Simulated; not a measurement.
# Rb2Cd8As6Hf, r2SCAN: a self-consistent calculation at fixed positions

Program: an electronic-structure code (development build), plane waves with its own PAW datasets. The cell is a crystal's, with a point defect. It was generated, and needn't be a real material.

## Input

Lengths are in Å, energies in eV and positions fractional. Keys for the starting density, mixing and convergence are left out.

```yaml
crystal:
  lattice:
    - [6.874003, 4.01301, 0.016857]
    - [-2.327479, 4.075614, 0.005666]
    - [2.306733, 1.364564, 12.64972]
  atoms:
    - { symbol: Rb, position: [0.000788, 0.498516, 0.500188] }
    - { symbol: Rb, position: [0.49705, 0.997539, 0.500894] }
    - { symbol: Cd, position: [0.407617, 0.491319, 0.252849] }
    - { symbol: Cd, position: [0.903383, 0.007237, 0.262362] }
    - { symbol: Cd, position: [0.085949, 0.006213, 0.741332] }
    - { symbol: Cd, position: [0.582338, 0.494241, 0.739129] }
    - { symbol: Cd, position: [0.204695, 0.503056, 0.910468] }
    - { symbol: Cd, position: [0.698999, 0.978552, 0.910242] }
    - { symbol: Cd, position: [0.304561, 0.000158, 0.090255] }
    - { symbol: Cd, position: [0.803445, 0.497366, 0.091507] }
    - { symbol: As, position: [0.264438, 0.49121, 0.694422] }
    - { symbol: As, position: [0.775342, 0.013848, 0.689188] }
    - { symbol: As, position: [0.227483, 0.989266, 0.30614] }
    - { symbol: As, position: [0.731524, 0.5018, 0.306994] }
    - { symbol: As, position: [0.999669, 0.009936, 0.998962] }
    - { symbol: As, position: [0.502306, 0.491218, 0.001217] }
    - { symbol: Hf, position: [0.614539, 0.012668, 0.180341] }
kpoints:
  mp_grid: { grid: [3, 4, 2], shift: [0.0, 0.0, 0.5] }
magnetization:
  spin_polarized: false
scf:
  occupations: { method: methfessel_paxton, width: 0.242 }
  lower_state_search: "off"
hamiltonian:
  pseudopotentials: { kind: paw }
  xc: r2scan
basis:
  ecutwfc: 500
```

## Result

- Free energy: -117624.3107 eV per cell, -6919.0771 eV per atom (its zero depends on the PAW datasets)
- Energy extrapolated to zero smearing: -117624.3016 eV per cell
- Valence electrons: 294
- k-points at the start of the run: 12
- Spin: not polarised

Electrons near each atom are the smooth valence density's integral over a sphere (radii in Å: Rb 1.40, Cd 1.40, As 1.40, Hf 1.40). The spheres may overlap, only waves up to 11 Å⁻¹ are summed, and the values aren't ionic charges.

| Atom | Electrons |
|---|---|
| Rb 1 | 7.47 |
| Rb 2 | 7.47 |
| Cd 3 | 18.83 |
| Cd 4 | 18.83 |
| Cd 5 | 18.68 |
| Cd 6 | 18.65 |
| Cd 7 | 18.64 |
| Cd 8 | 18.63 |
| Cd 9 | 18.72 |
| Cd 10 | 18.83 |
| As 11 | 14.03 |
| As 12 | 14.01 |
| As 13 | 14.03 |
| As 14 | 14.07 |
| As 15 | 13.94 |
| As 16 | 13.94 |
| Hf 17 | 23.93 |

Long-wave Fourier components of the smooth valence density, as its integral over the cell times exp(-iG·r), in electrons:

| h k l | d, Å | Re | Im |
|---|---|---|---|
| 0 0 1 | 12.644 | 63.8 | -23.2 |
| 1 0 0 | 7.783 | -18.1 | 15.8 |
| 1 0 1 | 7.350 | 6.11 | 22.5 |
| 0 0 2 | 6.322 | -55.5 | -19.8 |
| 1 0 -1 | 6.084 | -24.2 | -10.8 |
| 1 0 2 | 5.503 | 21.4 | 5.61 |
| 0 1 0 | 4.693 | 21.2 | -4.62 |
| 1 0 -2 | 4.471 | -0.92 | -22.2 |
| 0 1 1 | 4.403 | 6.92 | -18.8 |
| 0 1 -1 | 4.396 | 8.69 | 19.0 |
| 0 0 3 | 4.215 | 37.5 | 6.12 |
| 1 0 3 | 4.081 | 12.9 | -15.1 |
| 1 1 0 | 4.035 | 37.1 | 15.5 |
| 1 -1 0 | 4.003 | 36.0 | 14.6 |

This state isn't known to be the ground state.
